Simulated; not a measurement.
# ReBr4, a composed functional: a self-consistent calculation at fixed positions

Program: an electronic-structure code (development build), plane waves with its own PAW datasets. The system is an isolated atom, molecule or cluster in a periodic box.

## Input

Lengths are in Å, energies in eV and positions fractional. Keys for the starting density, mixing and convergence are left out.

```yaml
crystal:
  lattice:
    - [13.422218, 0.0, 0.0]
    - [0.0, 12.974734, 0.0]
    - [0.0, 0.0, 13.373115]
  atoms:
    - { symbol: Re, position: [0.488654869, 0.443239628, 0.528065266] }
    - { symbol: Br, position: [0.341474175, 0.388282588, 0.657271996] }
    - { symbol: Br, position: [0.511228486, 0.646748766, 0.530470227] }
    - { symbol: Br, position: [0.443686856, 0.378370602, 0.342728004] }
    - { symbol: Br, position: [0.658525825, 0.353251234, 0.589889921] }
kpoints:
  mp_grid: { grid: [1, 1, 1], shift: [0.0, 0.0, 0.0] }
magnetization:
  spin_polarized: false
scf:
  occupations: { method: fermi_dirac, width: 0.0249 }
  lower_state_search: "off"
hamiltonian:
  pseudopotentials: { kind: paw }
  xc: { exchange: { rpbe: 0.51, pbe: 0.49 }, correlation: pbe }
total_charge: 1
basis:
  ecutwfc: 420
```

## Result

- Free energy: -22011.9056 eV per cell, -4402.3811 eV per atom (its zero depends on the PAW datasets)
- Energy extrapolated to zero smearing: -22011.8710 eV per cell
- Valence electrons: 42
- k-points at the start of the run: 1
- Spin: not polarised

Electrons near each atom are the smooth valence density's integral over a sphere (radii in Å: Re 1.40, Br 1.40). The spheres may overlap, only waves up to 11 Å⁻¹ are summed, and the values aren't ionic charges.

| Atom | Electrons |
|---|---|
| Re 1 | 12.86 |
| Br 2 | 5.80 |
| Br 3 | 5.82 |
| Br 4 | 5.81 |
| Br 5 | 5.81 |

Long-wave Fourier components of the smooth valence density, as its integral over the cell times exp(-iG·r), in electrons:

| h k l | d, Å | Re | Im |
|---|---|---|---|
| 1 0 0 | 13.422 | -33.9 | -2.81 |
| 0 0 1 | 13.373 | -33.1 | 7.21 |
| 0 1 0 | 12.975 | -30.9 | -13.6 |
| 1 0 1 | 9.473 | 27.4 | -3.18 |
| 1 0 -1 | 9.473 | 27.7 | 3.63 |
| 1 1 0 | 9.329 | 24.1 | 11.8 |
| 1 -1 0 | 9.329 | 26.8 | -5.78 |
| 0 1 1 | 9.312 | 26.9 | 3.46 |
| 0 1 -1 | 9.312 | 22.3 | 13.9 |
| 1 1 1 | 7.651 | -21.4 | -3.30 |
| 1 1 -1 | 7.651 | -20.8 | -9.54 |
| 1 -1 1 | 7.651 | -21.4 | 6.57 |
| 1 -1 -1 | 7.651 | -20.3 | 2.28 |
| 2 0 0 | 6.711 | 18.1 | 4.70 |

This state isn't known to be the ground state.
